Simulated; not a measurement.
# Cs4P6, PBE: a self-consistent calculation at fixed positions

Program: an electronic-structure code (development build), plane waves with its own PAW datasets. The cell is strained, with displaced atoms. It was generated, and needn't be a real material.

## Input

Lengths are in Å, energies in eV and positions fractional. Keys for the starting density, mixing and convergence are left out.

```yaml
crystal:
  lattice:
    - [-4.802328, 0.25376, 4.539106]
    - [5.058995, -0.121198, 4.810295]
    - [-0.153655, 7.570024, 4.780035]
  atoms:
    - { symbol: Cs, position: [0.747597, 0.257388, 0.49703] }
    - { symbol: Cs, position: [0.252486, 0.75179, 0.502677] }
    - { symbol: P, position: [0.122581, 0.127634, 0.147068] }
    - { symbol: P, position: [0.283493, 0.275078, 0.853262] }
    - { symbol: P, position: [0.87985, 0.871269, 0.852727] }
    - { symbol: P, position: [0.738798, 0.736477, 0.141016] }
    - { symbol: P, position: [0.851715, 0.872246, 0.278836] }
    - { symbol: P, position: [0.143615, 0.142261, 0.714791] }
    - { symbol: Cs, position: [0.726589, 0.297208, 0.99511] }
    - { symbol: Cs, position: [0.285733, 0.711135, 0.999234] }
kpoints:
  mp_grid: { grid: [3, 3, 3], shift: [0.5, 0.0, 0.0] }
magnetization:
  spin_polarized: false
scf:
  occupations: { method: fermi_dirac }
  lower_state_search: "off"
hamiltonian:
  pseudopotentials: { kind: paw }
  xc: pbe
basis:
  ecutwfc: 420
```

## Result

- Free energy: -27221.7323 eV per cell, -2722.1732 eV per atom (its zero depends on the PAW datasets)
- Energy extrapolated to zero smearing: -27221.7306 eV per cell
- Valence electrons: 66
- k-points at the start of the run: 14
- Spin: not polarised

Electrons near each atom are the smooth valence density's integral over a sphere (radii in Å: Cs 1.40, P 1.39). The spheres may overlap, only waves up to 11 Å⁻¹ are summed, and the values aren't ionic charges.

| Atom | Electrons |
|---|---|
| Cs 1 | 6.70 |
| Cs 2 | 6.70 |
| P 3 | 4.78 |
| P 4 | 4.63 |
| P 5 | 4.77 |
| P 6 | 4.77 |
| P 7 | 4.87 |
| P 8 | 4.72 |
| Cs 9 | 6.71 |
| Cs 10 | 6.71 |

Long-wave Fourier components of the smooth valence density, as its integral over the cell times exp(-iG·r), in electrons:

| h k l | d, Å | Re | Im |
|---|---|---|---|
| 0 0 1 | 7.485 | 8.90 | 0.32 |
| 0 1 0 | 6.394 | 6.17 | -0.11 |
| 0 1 1 | 6.244 | 5.84 | -0.20 |
| 1 0 1 | 6.198 | 7.70 | -0.03 |
| 1 0 0 | 5.871 | 6.68 | 0.18 |
| 1 -1 0 | 4.914 | -0.99 | -0.09 |
| 1 1 1 | 4.668 | -4.24 | 0.22 |
| 1 -1 1 | 4.261 | 7.81 | 0.06 |
| 1 0 2 | 4.126 | -7.04 | -0.46 |
| 0 1 -1 | 4.118 | -6.80 | 0.76 |
| 1 1 2 | 4.018 | 11.6 | -0.50 |
| 0 1 2 | 3.999 | -6.75 | -0.02 |
| 1 -1 -1 | 3.971 | 5.75 | 0.28 |
| 1 1 0 | 3.906 | 11.4 | -0.27 |

This state isn't known to be the ground state.
